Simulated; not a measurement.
# Se8Ce4Ca4H4Br4, PBE +U: a self-consistent calculation at fixed positions

Program: an electronic-structure code (development build), plane waves with its own PAW datasets. The cell is a stack of two films. It was generated, and needn't be a real material.

## Input

Lengths are in Å, energies in eV and positions fractional. Keys for the starting density, mixing and convergence are left out.

```yaml
crystal:
  lattice:
    - [4.1302, -0.076222, -0.09462]
    - [-0.163332, 8.845884, 0.020291]
    - [-0.377708, 0.037799, 16.551067]
  atoms:
    - { symbol: Se, position: [0.768802, 0.326584, 0.0634] }
    - { symbol: Se, position: [0.736782, 0.320009, 0.345896] }
    - { symbol: Se, position: [0.214966, 0.321097, 0.194675] }
    - { symbol: Se, position: [0.228049, 0.340939, 0.47085] }
    - { symbol: Se, position: [0.68751, 0.940958, 0.202851] }
    - { symbol: Se, position: [0.708981, 0.950053, 0.477886] }
    - { symbol: Se, position: [0.273714, 0.71326, 0.078355] }
    - { symbol: Se, position: [0.237757, 0.713524, 0.327015] }
    - { symbol: Ce, position: [0.7409, 0.571798, 0.216668], spin: 1.0 }
    - { symbol: Ce, position: [0.751141, 0.575949, 0.467049], spin: -1.0 }
    - { symbol: Ce, position: [0.211462, 0.078588, 0.078328], spin: -1.0 }
    - { symbol: Ce, position: [0.240304, 0.073627, 0.341916], spin: 1.0 }
    - { symbol: Ca, position: [0.741247, 0.240036, 0.590614] }
    - { symbol: Ca, position: [0.717498, 0.054943, 0.807918] }
    - { symbol: Ca, position: [0.154671, 0.920491, 0.645234] }
    - { symbol: Ca, position: [0.239706, 0.720096, 0.850622] }
    - { symbol: H, position: [0.151599, 0.907899, 0.772553] }
    - { symbol: H, position: [0.227118, 0.735715, 0.982962] }
    - { symbol: H, position: [0.702225, 0.022415, 0.678316] }
    - { symbol: H, position: [0.721117, 0.833013, 0.87979] }
    - { symbol: Br, position: [0.70209, 0.618124, 0.708056] }
    - { symbol: Br, position: [0.663252, 0.468991, 0.914267] }
    - { symbol: Br, position: [0.169028, 0.297825, 0.730909] }
    - { symbol: Br, position: [0.200174, 0.102943, 0.944777] }
kpoints:
  mp_grid: { grid: [5, 2, 1], shift: [0.5, 0.0, 0.5] }
magnetization:
  spin_polarized: true
scf:
  occupations: { method: fermi_dirac, width: 0.0269 }
hamiltonian:
  pseudopotentials: { kind: paw }
  xc: pbe
  hubbard:
    sites: [{ species: Ce, l: f, u_eff: 5.5 }]
    projectors: all-electron-ortho-atomic
basis:
  ecutwfc: 420
```

## Result

- Free energy: -88541.3078 eV per cell, -3689.2212 eV per atom (its zero depends on the PAW datasets)
- Energy extrapolated to zero smearing: -88541.3040 eV per cell
- Valence electrons: 248
- k-points at the start of the run: 6
- Spin: collinear

Electrons near each atom are the smooth valence density's integral over a sphere (radii in Å: Se 1.40, Ce 1.40, Ca 1.40, H 0.66, Br 1.40). The spheres may overlap, only waves up to 11 Å⁻¹ are summed, and the values aren't ionic charges. The spin moments are the program's own, from other spheres that don't overlap.

| Atom | Electrons | Spin moment, μB |
|---|---|---|
| Se 1 | 14.90 | 0.01 |
| Se 2 | 15.09 | 0.00 |
| Se 3 | 15.00 | -0.01 |
| Se 4 | 15.10 | 0.01 |
| Se 5 | 14.98 | 0.00 |
| Se 6 | 14.95 | 0.00 |
| Se 7 | 15.00 | 0.00 |
| Se 8 | 15.01 | 0.00 |
| Ce 9 | 9.21 | 0.99 |
| Ce 10 | 9.23 | -1.01 |
| Ce 11 | 9.65 | -0.89 |
| Ce 12 | 9.20 | 0.99 |
| Ca 13 | 8.41 | 0.00 |
| Ca 14 | 8.39 | 0.00 |
| Ca 15 | 8.38 | 0.00 |
| Ca 16 | 8.38 | 0.00 |
| H 17 | 0.69 | 0.00 |
| H 18 | 0.66 | 0.00 |
| H 19 | 0.68 | 0.00 |
| H 20 | 0.64 | 0.00 |
| Br 21 | 6.03 | 0.00 |
| Br 22 | 6.04 | 0.00 |
| Br 23 | 6.06 | 0.00 |
| Br 24 | 6.54 | 0.00 |

Long-wave Fourier components of the smooth valence density, as its integral over the cell times exp(-iG·r), in electrons:

| h k l | d, Å | Re | Im |
|---|---|---|---|
| 0 0 1 | 16.538 | -7.78 | -52.8 |
| 0 1 0 | 8.841 | 3.05 | -17.7 |
| 0 0 2 | 8.269 | -1.19 | -1.24 |
| 0 1 1 | 7.808 | -7.94 | 17.6 |
| 0 1 -1 | 7.786 | 5.38 | -4.16 |
| 0 1 2 | 6.049 | -10.2 | -18.2 |
| 0 1 -2 | 6.029 | 2.18 | -5.80 |
| 0 0 3 | 5.513 | -13.9 | -23.1 |
| 0 1 3 | 4.685 | -9.22 | 4.10 |
| 0 1 -3 | 4.671 | 0.63 | -6.22 |
| 0 2 0 | 4.421 | -17.8 | 19.5 |
| 0 2 1 | 4.274 | 6.10 | -4.27 |
| 0 2 -1 | 4.267 | -23.7 | -28.6 |
| 0 0 4 | 4.135 | -0.25 | -4.70 |

This state isn't known to be the ground state. An open f shell has many self-consistent states, and a run often ends in a higher one.
